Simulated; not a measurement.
# B4Ho2, PBE +U: a self-consistent calculation at fixed positions

Program: an electronic-structure code (development build), plane waves with its own PAW datasets. The cell matches entry 1510717 of the Crystallography Open Database, at 1.045 times its volume per atom.

## Input

Lengths are in Å, energies in eV and positions fractional. Keys for the starting density, mixing and convergence are left out.

```yaml
crystal:
  lattice:
    - [3.32965847, 0.0, 0.0]
    - [-1.66482923, 2.88356948, 0.0]
    - [0.0, 0.0, 7.73909646]
  atoms:
    - { symbol: B, position: [0.3333, 0.6667, 0.25], spin: 0.0 }
    - { symbol: B, position: [0.3333, 0.6667, 0.75], spin: 0.0 }
    - { symbol: B, position: [0.6666, 0.3333, 0.25], spin: 0.0 }
    - { symbol: B, position: [0.6666, 0.3333, 0.75], spin: 0.0 }
    - { symbol: Ho, position: [0.0, 0.0, 0.0], spin: 4.0 }
    - { symbol: Ho, position: [0.0, 0.0, 0.5], spin: 4.0 }
kpoints:
  mp_grid: { grid: [6, 6, 3], shift: [0.0, 0.0, 0.5] }
magnetization:
  spin_polarized: true
scf:
  occupations: { method: fermi_dirac }
hamiltonian:
  pseudopotentials: { kind: paw }
  xc: pbe
  hubbard:
    projectors: all-electron-ortho-atomic
    sites: [{ species: Ho, l: f, u: 8.1, j: 0.49 }]
basis:
  ecutwfc: 420
```

## Result

- Free energy: -23265.7124 eV per cell, -3877.6187 eV per atom (its zero depends on the PAW datasets)
- Energy extrapolated to zero smearing: -23265.6831 eV per cell
- Valence electrons: 54
- k-points at the start of the run: 56 (the crystal's symmetry wasn't imposed)
- Spin: collinear
- Total spin moment of the cell: about 8.2 μB

Electrons near each atom are the smooth valence density's integral over a sphere (radii in Å: B 1.15, Ho 1.40). The spheres may overlap, only waves up to 11 Å⁻¹ are summed, and the values aren't ionic charges. The spin moments are the program's own, from other spheres that don't overlap.

| Atom | Electrons | Spin moment, μB |
|---|---|---|
| B 1 | 2.89 | -0.01 |
| B 2 | 2.89 | -0.01 |
| B 3 | 2.89 | -0.01 |
| B 4 | 2.89 | -0.01 |
| Ho 5 | 18.97 | 4.04 |
| Ho 6 | 18.97 | 4.04 |

Long-wave Fourier components of the smooth valence density, as its integral over the cell times exp(-iG·r), in electrons:

| h k l | d, Å | Re | Im |
|---|---|---|---|
| 0 0 2 | 3.869 | 23.6 | 0.00 |
| 0 1 0 | 2.884 | 23.4 | 0.00 |
| 1 0 0 | 2.884 | 23.4 | 0.00 |
| 1 -1 0 | 2.884 | 23.4 | 0.00 |
| 0 1 2 | 2.312 | 23.2 | 0.00 |
| 0 1 -2 | 2.312 | 23.2 | 0.00 |
| 1 0 2 | 2.312 | 23.2 | 0.00 |
| 1 0 -2 | 2.312 | 23.2 | 0.00 |
| 1 -1 2 | 2.312 | 23.2 | 0.00 |
| 1 -1 -2 | 2.312 | 23.2 | 0.00 |
| 0 0 4 | 1.935 | 19.1 | 0.00 |
| 1 1 0 | 1.665 | 14.7 | 0.00 |
| 1 -2 0 | 1.665 | 14.7 | 0.00 |
| 2 -1 0 | 1.665 | 14.7 | 0.00 |

This state isn't known to be the ground state. An open f shell has many self-consistent states, and a run often ends in a higher one.
